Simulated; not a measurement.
# Bi2K2S8B2, a composed functional: a self-consistent calculation at fixed positions

Program: an electronic-structure code (development build), plane waves with its own PAW datasets. The cell is a known structure type with other elements put in, at an estimated volume. It was generated, and needn't be a real material.

## Input

Lengths are in Å, energies in eV and positions fractional. Keys for the starting density, mixing and convergence are left out.

```yaml
crystal:
  lattice:
    - [0.0, 6.236429, 0.0]
    - [7.483376, -3.118215, 0.0]
    - [1.518233, 0.0, -7.393609]
  atoms:
    - { symbol: Bi, position: [0.4535, 0.907, 0.2573] }
    - { symbol: Bi, position: [0.5465, 0.093, 0.7427] }
    - { symbol: K, position: [0.81908, 0.63816, 0.69226] }
    - { symbol: K, position: [0.18092, 0.36184, 0.30774] }
    - { symbol: S, position: [0.3411, 0.6822, 0.5497] }
    - { symbol: S, position: [0.6589, 0.3178, 0.4503] }
    - { symbol: S, position: [0.9657, 0.9314, 0.3195] }
    - { symbol: S, position: [0.0343, 0.0686, 0.6805] }
    - { symbol: S, position: [0.61098, 0.71916, 0.0688] }
    - { symbol: S, position: [0.89182, 0.28084, 0.9312] }
    - { symbol: S, position: [0.38902, 0.28084, 0.9312] }
    - { symbol: S, position: [0.10818, 0.71916, 0.0688] }
    - { symbol: B, position: [0.8969, 0.7938, 0.1556] }
    - { symbol: B, position: [0.1031, 0.2062, 0.8444] }
kpoints:
  mp_grid: { grid: [3, 3, 3], shift: [0.0, 0.0, 0.5] }
magnetization:
  spin_polarized: false
scf:
  occupations: { method: fermi_dirac }
  lower_state_search: "off"
hamiltonian:
  pseudopotentials: { kind: paw }
  xc: { exchange: r2scan, correlation: pbesol }
basis:
  ecutwfc: 500
```

## Result

- Free energy: -35534.4711 eV per cell, -2538.1765 eV per atom (its zero depends on the PAW datasets)
- Energy extrapolated to zero smearing: -35534.2861 eV per cell
- Valence electrons: 102
- k-points at the start of the run: 10
- Spin: not polarised

Electrons near each atom are the smooth valence density's integral over a sphere (radii in Å: Bi 1.40, K 1.40, S 1.32, B 1.15). The spheres may overlap, only waves up to 11 Å⁻¹ are summed, and the values aren't ionic charges.

| Atom | Electrons |
|---|---|
| Bi 1 | 12.65 |
| Bi 2 | 12.65 |
| K 3 | 7.84 |
| K 4 | 7.84 |
| S 5 | 5.20 |
| S 6 | 5.20 |
| S 7 | 5.50 |
| S 8 | 5.50 |
| S 9 | 5.47 |
| S 10 | 5.47 |
| S 11 | 5.47 |
| S 12 | 5.47 |
| B 13 | 3.40 |
| B 14 | 3.40 |

Long-wave Fourier components of the smooth valence density, as its integral over the cell times exp(-iG·r), in electrons:

| h k l | d, Å | Re | Im |
|---|---|---|---|
| 0 0 1 | 7.394 | 0.57 | 0.00 |
| 0 1 0 | 7.330 | 14.1 | 0.00 |
| 0 1 1 | 5.824 | 15.4 | 0.00 |
| 1 0 0 | 5.739 | -8.92 | 0.00 |
| 1 -1 0 | 5.739 | -8.92 | 0.00 |
| 0 1 -1 | 4.750 | -13.7 | 0.00 |
| 1 0 1 | 4.717 | -9.97 | 0.00 |
| 1 -1 -1 | 4.717 | -9.97 | 0.00 |
| 1 0 -1 | 4.370 | 13.1 | 0.00 |
| 1 -1 1 | 4.370 | 13.1 | 0.00 |
| 1 1 0 | 3.847 | -12.3 | 0.00 |
| 1 -2 0 | 3.847 | -12.3 | 0.00 |
| 0 0 2 | 3.697 | -18.7 | 0.00 |
| 0 2 0 | 3.665 | -10.5 | 0.00 |

This state isn't known to be the ground state.
